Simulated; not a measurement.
# BrLaO4Bi2, revPBE: a self-consistent calculation at fixed positions

Program: an electronic-structure code (development build), plane waves with its own PAW datasets. The cell is a known structure type with other elements put in, then strained and with its atoms displaced. It was generated, and needn't be a real material.

## Input

Lengths are in Å, energies in eV and positions fractional. Keys for the starting density, mixing and convergence are left out.

```yaml
crystal:
  lattice:
    - [3.782784, 0.092024, 0.023026]
    - [0.092024, 3.823461, 0.011831]
    - [0.054433, 0.027968, 8.89751]
  atoms:
    - { symbol: Br, position: [0.996593, 0.991762, 0.497013] }
    - { symbol: La, position: [0.975107, 0.003755, 0.008502] }
    - { symbol: O, position: [0.521911, 0.018963, 0.85538] }
    - { symbol: O, position: [0.009161, 0.489264, 0.83728] }
    - { symbol: O, position: [0.455321, 0.053449, 0.165511] }
    - { symbol: O, position: [0.01167, 0.528091, 0.159257] }
    - { symbol: Bi, position: [0.470751, 0.483893, 0.740884] }
    - { symbol: Bi, position: [0.470287, 0.471625, 0.265282] }
kpoints:
  mp_grid: { grid: [5, 5, 2], shift: [0.0, 0.0, 0.5] }
magnetization:
  spin_polarized: false
scf:
  occupations: { method: fermi_dirac }
  lower_state_search: "off"
hamiltonian:
  pseudopotentials: { kind: paw }
  xc: revpbe
basis:
  ecutwfc: 420
```

## Result

- Free energy: -36135.9109 eV per cell, -4516.9889 eV per atom (its zero depends on the PAW datasets)
- Energy extrapolated to zero smearing: -36135.9108 eV per cell
- Valence electrons: 72
- k-points at the start of the run: 25
- Spin: not polarised

Electrons near each atom are the smooth valence density's integral over a sphere (radii in Å: Br 1.40, La 1.40, O 0.95, Bi 1.40). The spheres may overlap, only waves up to 11 Å⁻¹ are summed, and the values aren't ionic charges.

| Atom | Electrons |
|---|---|
| Br 1 | 6.12 |
| La 2 | 8.60 |
| O 3 | 5.83 |
| O 4 | 5.86 |
| O 5 | 5.94 |
| O 6 | 5.87 |
| Bi 7 | 13.12 |
| Bi 8 | 13.36 |

Long-wave Fourier components of the smooth valence density, as its integral over the cell times exp(-iG·r), in electrons:

| h k l | d, Å | Re | Im |
|---|---|---|---|
| 0 0 1 | 8.897 | 13.8 | -0.95 |
| 0 0 2 | 4.449 | -18.3 | 0.72 |
| 0 1 0 | 3.820 | -9.43 | -4.29 |
| 1 0 0 | 3.779 | -8.88 | -3.88 |
| 0 1 1 | 3.518 | 2.67 | -1.80 |
| 0 1 -1 | 3.503 | 3.81 | -0.31 |
| 1 0 1 | 3.494 | 1.04 | 0.29 |
| 1 0 -1 | 3.463 | 4.53 | 0.37 |
| 0 0 3 | 2.966 | -12.8 | 0.41 |
| 0 1 2 | 2.906 | 22.6 | 2.44 |
| 1 0 2 | 2.897 | 19.0 | 2.54 |
| 0 1 -2 | 2.890 | 21.8 | 2.91 |
| 1 0 -2 | 2.863 | 21.8 | 5.46 |
| 1 1 0 | 2.754 | 2.51 | 7.47 |

This state isn't known to be the ground state.
